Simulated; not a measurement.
# S4Tl3TaBe, PBE: a self-consistent calculation at fixed positions

Program: an electronic-structure code (development build), plane waves with its own PAW datasets. The cell is a crystal's, with a point defect. It was generated, and needn't be a real material.

## Input

Lengths are in Å, energies in eV and positions fractional. Keys for the starting density, mixing and convergence are left out.

```yaml
crystal:
  lattice:
    - [-4.036441, 3.965067, 3.869016]
    - [3.88956, -3.99885, 3.755918]
    - [3.880494, 3.842903, -3.902799]
  atoms:
    - { symbol: S, position: [0.359527, 0.350062, 0.352124] }
    - { symbol: S, position: [0.643738, 0.003618, 0.004715] }
    - { symbol: S, position: [0.003772, 0.004491, 0.645526] }
    - { symbol: S, position: [0.002939, 0.635769, 0.999658] }
    - { symbol: Tl, position: [0.999266, 0.504292, 0.500791] }
    - { symbol: Tl, position: [0.50691, 0.004204, 0.50771] }
    - { symbol: Tl, position: [0.50232, 0.502741, 0.999003] }
    - { symbol: Ta, position: [0.995776, 0.9927, 0.000399] }
    - { symbol: Be, position: [0.357566, 0.90612, 0.079497] }
kpoints:
  mp_grid: { grid: [4, 4, 4], shift: [0.5, 0.0, 0.5] }
magnetization:
  spin_polarized: false
scf:
  occupations: { method: gaussian, width: 0.282 }
  lower_state_search: "off"
hamiltonian:
  pseudopotentials: { kind: paw }
  xc: pbe
basis:
  ecutwfc: 420
```

## Result

- Free energy: -47968.6471 eV per cell, -5329.8497 eV per atom (its zero depends on the PAW datasets)
- Energy extrapolated to zero smearing: -47968.5640 eV per cell
- Valence electrons: 78
- k-points at the start of the run: 32
- Spin: not polarised

Electrons near each atom are the smooth valence density's integral over a sphere (radii in Å: S 1.32, Tl 1.40, Ta 1.40, Be 1.31). The spheres may overlap, only waves up to 11 Å⁻¹ are summed, and the values aren't ionic charges.

| Atom | Electrons |
|---|---|
| S 1 | 5.28 |
| S 2 | 5.36 |
| S 3 | 5.23 |
| S 4 | 5.33 |
| Tl 5 | 11.16 |
| Tl 6 | 11.21 |
| Tl 7 | 11.17 |
| Ta 8 | 11.20 |
| Be 9 | 1.95 |

Long-wave Fourier components of the smooth valence density, as its integral over the cell times exp(-iG·r), in electrons:

| h k l | d, Å | Re | Im |
|---|---|---|---|
| 1 -1 0 | 5.617 | 1.86 | -0.89 |
| 1 0 -1 | 5.545 | 2.97 | -1.30 |
| 0 1 -1 | 5.479 | 3.71 | 1.42 |
| 1 0 0 | 5.425 | 2.47 | -0.32 |
| 0 0 1 | 5.395 | 4.68 | -0.21 |
| 0 1 0 | 5.336 | 4.41 | 0.86 |
| 1 -1 1 | 3.901 | 24.1 | -0.05 |
| 1 -1 -1 | 3.881 | 24.4 | -0.10 |
| 1 1 -1 | 3.810 | 24.9 | -0.90 |
| 2 -1 -1 | 3.242 | -2.01 | -6.64 |
| 2 -1 0 | 3.224 | -1.99 | -7.38 |
| 1 -2 1 | 3.203 | -1.96 | 6.25 |
| 2 0 -1 | 3.184 | -2.37 | -6.77 |
| 1 -2 0 | 3.168 | -1.89 | 7.43 |

This state isn't known to be the ground state.
